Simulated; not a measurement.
# CdTiO3, r2SCAN: a self-consistent calculation at fixed positions

Program: an electronic-structure code (development build), plane waves with its own PAW datasets. The cell matches entry 1010902 of the Crystallography Open Database, at 0.990 times its volume per atom.

## Input

Lengths are in Å, energies in eV and positions fractional. Keys for the starting density, mixing and convergence are left out.

```yaml
crystal:
  lattice:
    - [3.737687, 0.0, 0.0]
    - [0.0, 3.737687, 0.0]
    - [0.0, 0.0, 3.737687]
  atoms:
    - { symbol: Cd, position: [0.0, 0.0, 0.0] }
    - { symbol: Ti, position: [0.5, 0.5, 0.5] }
    - { symbol: O, position: [0.0, 0.0, 0.5] }
    - { symbol: O, position: [0.5, 0.0, 0.0] }
    - { symbol: O, position: [0.0, 0.5, 0.0] }
kpoints:
  mp_grid: { grid: [5, 5, 5], shift: [0.0, 0.0, 0.0] }
magnetization:
  spin_polarized: false
scf:
  occupations: { method: gaussian, width: 0.0412 }
  lower_state_search: "off"
hamiltonian:
  pseudopotentials: { kind: paw }
  xc: r2scan
basis:
  ecutwfc: 500
```

## Result

- Free energy: -12470.5900 eV per cell, -2494.1180 eV per atom (its zero depends on the PAW datasets)
- Energy extrapolated to zero smearing: -12470.5879 eV per cell
- Valence electrons: 50
- k-points at the start of the run: 10
- Spin: not polarised

Electrons near each atom are the smooth valence density's integral over a sphere (radii in Å: Cd 1.40, Ti 1.40, O 0.95). The spheres may overlap, only waves up to 11 Å⁻¹ are summed, and the values aren't ionic charges.

| Atom | Electrons |
|---|---|
| Cd 1 | 21.00 |
| Ti 2 | 10.22 |
| O 3 | 5.84 |
| O 4 | 5.84 |
| O 5 | 5.84 |

Long-wave Fourier components of the smooth valence density, as the integral over the cell of the density times exp(-iG·r), in electrons:

| h k l | d, Å | Re | Im |
|---|---|---|---|
| 0 0 1 | 3.738 | 11.9 | 0.00 |
| 0 1 0 | 3.738 | 11.9 | 0.00 |
| 1 0 0 | 3.738 | 11.9 | 0.00 |
| 0 1 1 | 2.643 | 14.5 | 0.00 |
| 0 1 -1 | 2.643 | 14.5 | 0.00 |
| 1 0 1 | 2.643 | 14.5 | 0.00 |
| 1 0 -1 | 2.643 | 14.5 | 0.00 |
| 1 1 0 | 2.643 | 14.5 | 0.00 |
| 1 -1 0 | 2.643 | 14.5 | 0.00 |
| 1 1 1 | 2.158 | -5.23 | 0.00 |
| 1 1 -1 | 2.158 | -5.23 | 0.00 |
| 1 -1 1 | 2.158 | -5.23 | 0.00 |
| 1 -1 -1 | 2.158 | -5.23 | 0.00 |
| 0 0 2 | 1.869 | 21.3 | 0.00 |

This state isn't known to be the ground state.
